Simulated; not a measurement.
# CoMn, PBEsol: a self-consistent calculation at fixed positions

Program: an electronic-structure code (development build), plane waves with its own PAW datasets. The cell is a known structure type with other elements put in, at an estimated volume, with no exact symmetry. It was generated, and needn't be a real material.

## Input

Lengths are in Å, energies in eV and positions fractional. Keys for the starting density, mixing and convergence are left out.

```yaml
crystal:
  lattice:
    - [2.76872376, -0.1528169, 0.08494724]
    - [-0.06013751, 2.90613512, -0.04912158]
    - [0.15825952, 0.05785859, 2.91134302]
  atoms:
    - { symbol: Co, position: [0.006418386, 0.996323645, 0.997318866], spin: 2.89, spin_axis: [0.0, 0.0, 1.0] }
    - { symbol: Mn, position: [0.508618123, 0.542734203, 0.509952678], spin: 4.33, spin_axis: [0.506, 0.0, -0.86253] }
kpoints:
  mp_grid: { grid: [6, 6, 6], shift: [0.5, 0.5, 0.0] }
magnetization:
  noncollinear: true
  spin_orbit: false
scf:
  occupations: { method: methfessel_paxton, width: 0.2472 }
hamiltonian:
  pseudopotentials: { kind: paw }
  xc: pbesol
basis:
  ecutwfc: 420
```

## Result

The moments were held by a constraint that the input above leaves out: spin_locking {"lock_directions": true}.

- Free energy: -8961.0805 eV per cell, -4480.5402 eV per atom (its zero depends on the PAW datasets)
- Energy extrapolated to zero smearing: -8961.0803 eV per cell
- Valence electrons: 32
- k-points at the start of the run: 108
- Spin: spinor wavefunctions
- Total spin moment of the cell: about (1.6, 0.0, -2.8) μB

Electrons near each atom are the smooth valence density's integral over a sphere (radii in Å: Co 1.39, Mn 1.40). The spheres may overlap, only waves up to 11 Å⁻¹ are summed, and the values aren't ionic charges. The spin moments are the program's own, under a smooth weight round each atom that overlaps its neighbours', so an atom can show some of a neighbour's spin and they needn't add up to the total.

| Atom | Electrons | Spin moment (x, y, z), μB |
|---|---|---|
| Co 1 | 17.03 | 0.06, 0.00, -0.11 |
| Mn 2 | 14.79 | 1.48, 0.00, -2.52 |

Long-wave Fourier components of the smooth valence density, as its integral over the cell times exp(-iG·r), in electrons:

| h k l | d, Å | Re | Im |
|---|---|---|---|
| 0 0 1 | 2.906 | 2.25 | 0.85 |
| 0 1 0 | 2.899 | 2.59 | 3.00 |
| 1 0 0 | 2.756 | 2.23 | 0.05 |
| 1 0 1 | 2.089 | 17.6 | -1.14 |
| 1 -1 0 | 2.079 | 17.4 | 1.02 |
| 0 1 1 | 2.061 | 17.0 | -2.10 |
| 0 1 -1 | 2.044 | 17.1 | -1.49 |
| 1 1 0 | 1.925 | 16.0 | -2.42 |
| 1 0 -1 | 1.921 | 16.3 | -0.47 |
| 1 -1 1 | 1.738 | 2.02 | -1.36 |
| 1 1 1 | 1.655 | 2.35 | 2.25 |
| 1 -1 -1 | 1.647 | 2.11 | -2.24 |
| 1 1 -1 | 1.560 | 2.05 | 1.15 |
| 0 0 2 | 1.453 | 11.7 | -0.39 |
